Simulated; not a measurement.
# La2Br2, r2SCAN with spin-orbit coupling: a self-consistent calculation at fixed positions

Program: an electronic-structure code (development build), plane waves with its own PAW datasets. The cell is a known structure type with other elements put in, then strained and with its atoms displaced. It was generated, and needn't be a real material.

## Input

Lengths are in Å, energies in eV and positions fractional. Keys for the starting density, mixing and convergence are left out.

```yaml
crystal:
  lattice:
    - [4.179148, -0.029592, -0.046127]
    - [-2.115202, 3.723833, 0.06111]
    - [-2.201542, 1.349644, 9.381457]
  atoms:
    - { symbol: La, position: [0.189254, 0.771507, 0.668677] }
    - { symbol: La, position: [0.78779, 0.248873, 0.336575] }
    - { symbol: Br, position: [0.389258, 0.617852, 0.15032] }
    - { symbol: Br, position: [0.64211, 0.389871, 0.846676] }
kpoints:
  mp_grid: { grid: [5, 5, 2], shift: [0.5, 0.0, 0.0] }
magnetization:
  noncollinear: true
  spin_orbit: true
scf:
  occupations: { method: fermi_dirac }
hamiltonian:
  pseudopotentials: { kind: paw_fr }
  xc: r2scan
basis:
  ecutwfc: 500
```

## Result

- Free energy: -18085.5147 eV per cell, -4521.3787 eV per atom (its zero depends on the PAW datasets)
- Energy extrapolated to zero smearing: -18085.4179 eV per cell
- Valence electrons: 36
- k-points at the start of the run: 26
- Spin: spinor wavefunctions, with every site's spin moment under 0.01 μB

Electrons near each atom are the smooth valence density's integral over a sphere (radii in Å: La 1.40, Br 1.40). The spheres may overlap, only waves up to 11 Å⁻¹ are summed, and the values aren't ionic charges.

| Atom | Electrons |
|---|---|
| La 1 | 8.17 |
| La 2 | 8.14 |
| Br 3 | 6.18 |
| Br 4 | 6.21 |

Long-wave Fourier components of the smooth valence density, as its integral over the cell times exp(-iG·r), in electrons:

| h k l | d, Å | Re | Im |
|---|---|---|---|
| 0 0 1 | 9.342 | -2.42 | 0.23 |
| 0 0 2 | 4.671 | -9.72 | 0.14 |
| 0 1 0 | 3.666 | -5.20 | 0.11 |
| 1 -1 -1 | 3.644 | -4.51 | 0.74 |
| 0 1 1 | 3.603 | -8.40 | 0.73 |
| 1 0 0 | 3.585 | -2.18 | 0.74 |
| 1 -1 0 | 3.518 | -8.68 | -1.29 |
| 1 0 -1 | 3.512 | -8.31 | -1.02 |
| 1 -1 -2 | 3.285 | 0.56 | 1.85 |
| 0 1 -1 | 3.250 | 1.00 | -0.15 |
| 1 0 1 | 3.204 | -0.47 | 0.94 |
| 0 1 2 | 3.122 | 12.3 | -0.70 |
| 0 0 3 | 3.114 | 2.47 | -0.60 |
| 1 0 -2 | 3.053 | 10.8 | -0.08 |

A later search on this cell and these settings reached a state 86 meV per atom lower, so the state above isn't the ground state.
